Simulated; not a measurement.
# Ga2Tb3Se8Na, r2SCAN: a self-consistent calculation at fixed positions

Program: an electronic-structure code (development build), plane waves with its own PAW datasets. The cell is a known structure type with other elements put in, at an estimated volume. It was generated, and needn't be a real material.

## Input

Lengths are in Å, energies in eV and positions fractional. Keys for the starting density, mixing and convergence are left out.

```yaml
crystal:
  lattice:
    - [4.06152, 7.03476, 0.0]
    - [-4.06152, 7.03476, 0.0]
    - [0.0, 0.0, 6.50614]
  atoms:
    - { symbol: Ga, position: [0.66667, 0.66666, 0.39747] }
    - { symbol: Ga, position: [0.33333, 0.33334, 0.60253] }
    - { symbol: Tb, position: [0.5, 0.5, 0.0] }
    - { symbol: Tb, position: [0.0, 0.5, 0.0] }
    - { symbol: Tb, position: [0.5, 0.0, 0.0] }
    - { symbol: Se, position: [0.66667, 0.66666, 0.76784] }
    - { symbol: Se, position: [0.33333, 0.33334, 0.23216] }
    - { symbol: Se, position: [0.3558, 0.8221, 0.23651] }
    - { symbol: Se, position: [0.8221, 0.3558, 0.23651] }
    - { symbol: Se, position: [0.8221, 0.8221, 0.23651] }
    - { symbol: Se, position: [0.1779, 0.1779, 0.76349] }
    - { symbol: Se, position: [0.1779, 0.6442, 0.76349] }
    - { symbol: Se, position: [0.6442, 0.1779, 0.76349] }
    - { symbol: Na, position: [0.0, 0.0, 0.5] }
kpoints:
  mp_grid: { grid: [3, 3, 3], shift: [0.0, 0.0, 0.0] }
magnetization:
  spin_polarized: false
scf:
  occupations: { method: fermi_dirac }
  lower_state_search: standard
hamiltonian:
  pseudopotentials: { kind: paw }
  xc: r2scan
basis:
  ecutwfc: 500
```

## Result

- Free energy: -82768.9160 eV per cell, -5912.0654 eV per atom (its zero depends on the PAW datasets)
- Energy extrapolated to zero smearing: -82768.9008 eV per cell
- Valence electrons: 220
- k-points at the start of the run: 7
- Spin: not polarised

Electrons near each atom are the smooth valence density's integral over a sphere (radii in Å: Ga 1.40, Tb 1.40, Se 1.40, Na 1.40). The spheres may overlap, only waves up to 11 Å⁻¹ are summed, and the values aren't ionic charges.

| Atom | Electrons |
|---|---|
| Ga 1 | 12.13 |
| Ga 2 | 12.13 |
| Tb 3 | 16.86 |
| Tb 4 | 16.86 |
| Tb 5 | 16.86 |
| Se 6 | 15.25 |
| Se 7 | 15.25 |
| Se 8 | 15.19 |
| Se 9 | 15.19 |
| Se 10 | 15.19 |
| Se 11 | 15.19 |
| Se 12 | 15.19 |
| Se 13 | 15.19 |
| Na 14 | 8.18 |

Long-wave Fourier components of the smooth valence density, as its integral over the cell times exp(-iG·r), in electrons:

| h k l | d, Å | Re | Im |
|---|---|---|---|
| 0 1 0 | 7.035 | -27.7 | 0.00 |
| 1 0 0 | 7.035 | -27.7 | 0.00 |
| 1 1 0 | 7.035 | -27.7 | 0.00 |
| 0 0 1 | 6.506 | 33.5 | 0.00 |
| 0 1 1 | 4.777 | 0.39 | 0.00 |
| 0 1 -1 | 4.777 | -30.3 | 0.00 |
| 1 0 1 | 4.777 | 0.39 | 0.00 |
| 1 0 -1 | 4.777 | -30.3 | 0.00 |
| 1 1 1 | 4.777 | -30.3 | 0.00 |
| 1 1 -1 | 4.777 | 0.39 | 0.00 |
| 1 2 0 | 4.061 | 15.0 | 0.00 |
| 1 -1 0 | 4.061 | 15.0 | 0.00 |
| 2 1 0 | 4.061 | 15.0 | 0.00 |
| 0 2 0 | 3.517 | -11.5 | 0.00 |

This state isn't known to be the ground state.
